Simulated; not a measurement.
# Pt3SiNd, BLYP with spin-orbit coupling: a self-consistent calculation at fixed positions

Program: an electronic-structure code (development build), plane waves with its own PAW datasets. The cell is a known structure type with other elements put in, then strained and with its atoms displaced. It was generated, and needn't be a real material.

## Input

Lengths are in Å, energies in eV and positions fractional. Keys for the starting density, mixing and convergence are left out.

```yaml
crystal:
  lattice:
    - [4.072675, -0.023895, -0.020087]
    - [-0.023895, 4.044876, 0.018857]
    - [-0.025417, 0.023861, 5.170327]
  atoms:
    - { symbol: Pt, position: [0.49774, 0.533832, 0.101038] }
    - { symbol: Si, position: [0.492622, 0.474696, 0.674011] }
    - { symbol: Pt, position: [0.000855, 0.49927, 0.500064] }
    - { symbol: Pt, position: [0.508664, 0.970824, 0.490886] }
    - { symbol: Nd, position: [0.003249, 0.029692, 0.982746], spin: 3, spin_axis: [0.63354, -0.54453, -0.54965] }
kpoints:
  mp_grid: { grid: [5, 5, 4], shift: [0.5, 0.0, 0.0] }
magnetization:
  noncollinear: true
  spin_orbit: true
scf:
  occupations: { method: fermi_dirac }
hamiltonian:
  pseudopotentials: { kind: paw_fr }
  xc: blyp
basis:
  ecutwfc: 420
```

## Result

- Free energy: -45753.6243 eV per cell, -9150.7249 eV per atom (its zero depends on the PAW datasets)
- Energy extrapolated to zero smearing: -45753.5621 eV per cell
- Valence electrons: 72
- k-points at the start of the run: 100
- Spin: spinor wavefunctions
- Total spin moment of the cell: about (3.2, 0.5, -0.3) μB

Electrons near each atom are the smooth valence density's integral over a sphere (radii in Å: Pt 1.40, Si 1.40, Nd 1.40). The spheres may overlap, only waves up to 11 Å⁻¹ are summed, and the values aren't ionic charges. The spin moments are the program's own, under a smooth weight round each atom that overlaps its neighbours', so an atom can show some of a neighbour's spin and they needn't add up to the total.

| Atom | Electrons | Spin moment (x, y, z), μB |
|---|---|---|
| Pt 1 | 17.34 | 0.00, 0.00, 0.00 |
| Si 2 | 5.12 | 0.01, 0.00, 0.00 |
| Pt 3 | 17.37 | 0.01, 0.00, 0.00 |
| Pt 4 | 17.38 | 0.01, 0.00, 0.00 |
| Nd 5 | 11.64 | 2.86, 0.44, -0.28 |

Long-wave Fourier components of the smooth valence density, as its integral over the cell times exp(-iG·r), in electrons:

| h k l | d, Å | Re | Im |
|---|---|---|---|
| 0 0 1 | 5.170 | -8.66 | -6.22 |
| 1 0 0 | 4.072 | -6.60 | 0.18 |
| 0 1 0 | 4.045 | -6.65 | 3.26 |
| 1 0 -1 | 3.214 | -1.74 | -7.86 |
| 0 1 1 | 3.200 | 0.47 | 4.26 |
| 1 0 1 | 3.184 | -1.74 | 6.21 |
| 0 1 -1 | 3.171 | -3.29 | -6.81 |
| 1 -1 0 | 2.887 | -3.28 | 5.88 |
| 1 1 0 | 2.853 | -3.50 | -4.44 |
| 0 0 2 | 2.585 | 26.2 | -7.36 |
| 1 -1 -1 | 2.535 | 28.5 | 3.93 |
| 1 -1 1 | 2.506 | 30.6 | -3.34 |
| 1 1 -1 | 2.498 | 30.5 | 2.28 |
| 1 1 1 | 2.498 | 28.3 | -5.00 |

This state isn't known to be the ground state. An open f shell has many self-consistent states, and a run often ends in a higher one.
